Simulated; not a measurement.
# GaNi2Hf, PBE with spin-orbit coupling: a self-consistent calculation at fixed positions

Program: an electronic-structure code (development build), plane waves with its own PAW datasets. The cell matches entry 1523077 of the Crystallography Open Database, at 1.046 times its volume per atom.

## Input

Lengths are in Å, energies in eV and positions fractional. Keys for the starting density, mixing and convergence are left out.

```yaml
crystal:
  lattice:
    - [0.0, 3.06776, 3.06776]
    - [3.06776, 0.0, 3.06776]
    - [3.06776, 3.06776, 0.0]
  atoms:
    - { symbol: Ga, position: [0.0, 0.0, 0.0] }
    - { symbol: Ni, position: [0.25, 0.25, 0.25] }
    - { symbol: Ni, position: [0.75, 0.75, 0.75] }
    - { symbol: Hf, position: [0.5, 0.5, 0.5] }
kpoints:
  mp_grid: { grid: [5, 5, 5], shift: [0.0, 0.0, 0.0] }
magnetization:
  noncollinear: true
  spin_orbit: true
scf:
  occupations: { method: fermi_dirac }
hamiltonian:
  pseudopotentials: { kind: paw_fr }
  xc: pbe
basis:
  ecutwfc: 420
```

## Result

- Free energy: -31205.3535 eV per cell, -7801.3384 eV per atom (its zero depends on the PAW datasets)
- Energy extrapolated to zero smearing: -31205.3028 eV per cell
- Valence electrons: 75
- k-points at the start of the run: 10
- Spin: spinor wavefunctions, with every site's spin moment under 0.01 μB

Electrons near each atom are the smooth valence density's integral over a sphere (radii in Å: Ga 1.40, Ni 1.38, Hf 1.40). The spheres may overlap, only waves up to 11 Å⁻¹ are summed, and the values aren't ionic charges.

| Atom | Electrons |
|---|---|
| Ga 1 | 12.25 |
| Ni 2 | 17.76 |
| Ni 3 | 17.76 |
| Hf 4 | 24.09 |

Long-wave Fourier components of the smooth valence density, as its integral over the cell times exp(-iG·r), in electrons:

| h k l | d, Å | Re | Im |
|---|---|---|---|
| 0 0 1 | 3.542 | -9.28 | 0.00 |
| 0 1 0 | 3.542 | -9.28 | 0.00 |
| 1 0 0 | 3.542 | -9.28 | 0.00 |
| 1 1 1 | 3.542 | -9.28 | 0.00 |
| 0 1 1 | 3.068 | -0.75 | 0.00 |
| 1 0 1 | 3.068 | -0.75 | 0.00 |
| 1 1 0 | 3.068 | -0.75 | 0.00 |
| 0 1 -1 | 2.169 | 42.9 | 0.00 |
| 1 0 -1 | 2.169 | 42.9 | 0.00 |
| 1 1 2 | 2.169 | 42.9 | 0.00 |
| 1 2 1 | 2.169 | 42.9 | 0.00 |
| 1 -1 0 | 2.169 | 42.9 | 0.00 |
| 2 1 1 | 2.169 | 42.9 | 0.00 |
| 0 1 2 | 1.850 | -4.51 | 0.00 |

This state isn't known to be the ground state.
